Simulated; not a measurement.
# AgSbLi2, a composed functional: a self-consistent calculation at fixed positions

Program: an electronic-structure code (development build), plane waves with its own PAW datasets. The cell is strained, with displaced atoms. It was generated, and needn't be a real material.

## Input

Lengths are in Å, energies in eV and positions fractional. Keys for the starting density, mixing and convergence are left out.

```yaml
crystal:
  lattice:
    - [0.05827, 3.258023, 3.258549]
    - [3.347006, 0.005922, 3.310897]
    - [3.301221, 3.264586, 0.051707]
  atoms:
    - { symbol: Ag, position: [0.785653, 0.74822, 0.745279] }
    - { symbol: Sb, position: [0.002036, 0.955015, 0.020755] }
    - { symbol: Li, position: [0.236993, 0.27646, 0.221937] }
    - { symbol: Li, position: [0.543038, 0.41575, 0.539862] }
kpoints:
  mp_grid: { grid: [5, 5, 5], shift: [0.5, 0.0, 0.5] }
magnetization:
  spin_polarized: false
scf:
  occupations: { method: gaussian, width: 0.0105 }
  lower_state_search: "off"
hamiltonian:
  pseudopotentials: { kind: paw }
  xc: { exchange: { rpbe: 0.13, slater: 0.87 }, correlation: lyp }
basis:
  ecutwfc: 420
```

## Result

- Free energy: -14130.3836 eV per cell, -3532.5959 eV per atom (its zero depends on the PAW datasets)
- Energy extrapolated to zero smearing: -14130.3836 eV per cell
- Valence electrons: 40
- k-points at the start of the run: 63
- Spin: not polarised

Electrons near each atom are the smooth valence density's integral over a sphere (radii in Å: Ag 1.40, Sb 1.40, Li 1.40). The spheres may overlap, only waves up to 11 Å⁻¹ are summed, and the values aren't ionic charges.

| Atom | Electrons |
|---|---|
| Ag 1 | 18.17 |
| Sb 2 | 13.25 |
| Li 3 | 2.77 |
| Li 4 | 2.69 |

Long-wave Fourier components of the smooth valence density, as the integral over the cell of the density times exp(-iG·r), in electrons:

| h k l | d, Å | Re | Im |
|---|---|---|---|
| 1 1 1 | 3.821 | 5.57 | -10.8 |
| 0 1 0 | 3.812 | 7.87 | 14.4 |
| 0 0 1 | 3.741 | 8.32 | 11.6 |
| 1 0 0 | 3.731 | 11.8 | 12.4 |
| 0 1 1 | 3.294 | -4.03 | 1.44 |
| 1 0 1 | 3.258 | -3.89 | -0.25 |
| 1 1 0 | 3.258 | -3.94 | 6.04 |
| 1 2 1 | 2.354 | 19.3 | 1.80 |
| 1 1 2 | 2.321 | 19.9 | -1.43 |
| 1 -1 0 | 2.312 | 18.8 | -5.05 |
| 0 1 -1 | 2.304 | 18.7 | 3.12 |
| 2 1 1 | 2.303 | 19.0 | -3.21 |
| 1 0 -1 | 2.280 | 19.3 | -1.86 |
| 1 2 2 | 2.002 | 5.48 | 7.99 |

This state isn't known to be the ground state.
